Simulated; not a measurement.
# MnSnNi, PBE +U: a self-consistent calculation at fixed positions

Program: an electronic-structure code (development build), plane waves with its own PAW datasets. The cell is a known structure type with other elements put in, then strained and with its atoms displaced. It was generated, and needn't be a real material.

## Input

Lengths are in Å, energies in eV and positions fractional. Keys for the starting density, mixing and convergence are left out.

```yaml
crystal:
  lattice:
    - [0.009025, 3.124687, 3.022189]
    - [3.050958, 0.00509, 3.026124]
    - [2.989141, 3.066805, 0.066907]
  atoms:
    - { symbol: Mn, position: [0.987168, 0.007172, 0.963815], spin: 4.5, spin_axis: [0.6979, 0.71603, 0.01562] }
    - { symbol: Sn, position: [0.30421, 0.240407, 0.248458] }
    - { symbol: Ni, position: [0.567503, 0.390125, 0.524894], spin: -2, spin_axis: [0.6979, 0.71603, 0.01562] }
kpoints:
  mp_grid: { grid: [5, 5, 5], shift: [0.5, 0.5, 0.0] }
magnetization:
  noncollinear: true
  spin_orbit: false
scf:
  occupations: { method: fermi_dirac, width: 0.1129 }
hamiltonian:
  pseudopotentials: { kind: paw }
  xc: pbe
  hubbard:
    projectors: all-electron-ortho-atomic
    sites:
      - { species: Mn, l: d, u_eff: 3.15 }
      - { species: Ni, l: d, u_eff: 6.32 }
basis:
  ecutwfc: 420
```

## Result

- Free energy: -15757.3808 eV per cell, -5252.4603 eV per atom (its zero depends on the PAW datasets)
- Energy extrapolated to zero smearing: -15757.3453 eV per cell
- Valence electrons: 47
- k-points at the start of the run: 125
- Spin: spinor wavefunctions
- Total spin moment of the cell: about (2.8, 2.9, 0.1) μB

Electrons near each atom are the smooth valence density's integral over a sphere (radii in Å: Mn 1.40, Sn 1.40, Ni 1.38). The spheres may overlap, only waves up to 11 Å⁻¹ are summed, and the values aren't ionic charges. The spin moments are the program's own, under a smooth weight round each atom that overlaps its neighbours', so an atom can show some of a neighbour's spin and they needn't add up to the total.

| Atom | Electrons | Spin moment (x, y, z), μB |
|---|---|---|
| Mn 1 | 14.23 | 2.69, 2.76, 0.06 |
| Sn 2 | 12.65 | -0.04, -0.04, 0.00 |
| Ni 3 | 17.75 | 0.01, 0.01, 0.00 |

Eigenvalues of the Hubbard occupation matrices (spin and orbital together):

- Mn 1 3d: 0.07 0.08 0.11 0.13 0.18 0.97 0.97 0.98 0.98 0.99
- Ni 3 3d: 0.89 0.91 0.91 0.92 0.92 0.93 0.93 0.93 0.94 0.94

Long-wave Fourier components of the smooth valence density, as its integral over the cell times exp(-iG·r), in electrons:

| h k l | d, Å | Re | Im |
|---|---|---|---|
| 1 1 1 | 3.533 | -1.28 | 10.2 |
| 0 1 0 | 3.525 | 0.45 | -19.1 |
| 1 0 0 | 3.517 | -5.31 | -1.67 |
| 0 0 1 | 3.429 | -3.52 | -4.22 |
| 1 0 1 | 3.092 | 13.7 | -1.71 |
| 0 1 1 | 3.015 | 13.8 | 8.31 |
| 1 1 0 | 2.990 | 15.6 | 6.25 |
| 1 -1 0 | 2.178 | 18.4 | -11.4 |
| 2 1 1 | 2.172 | 23.1 | -4.05 |
| 1 2 1 | 2.148 | 21.3 | 8.58 |
| 1 1 2 | 2.140 | 23.7 | 1.80 |
| 0 1 -1 | 2.127 | 20.7 | 6.46 |
| 1 0 -1 | 2.098 | 23.5 | -5.93 |
| 2 0 1 | 1.870 | 4.10 | 14.7 |

A later search on this cell and these settings reached a state 118 meV per atom lower, so the state above isn't the ground state.
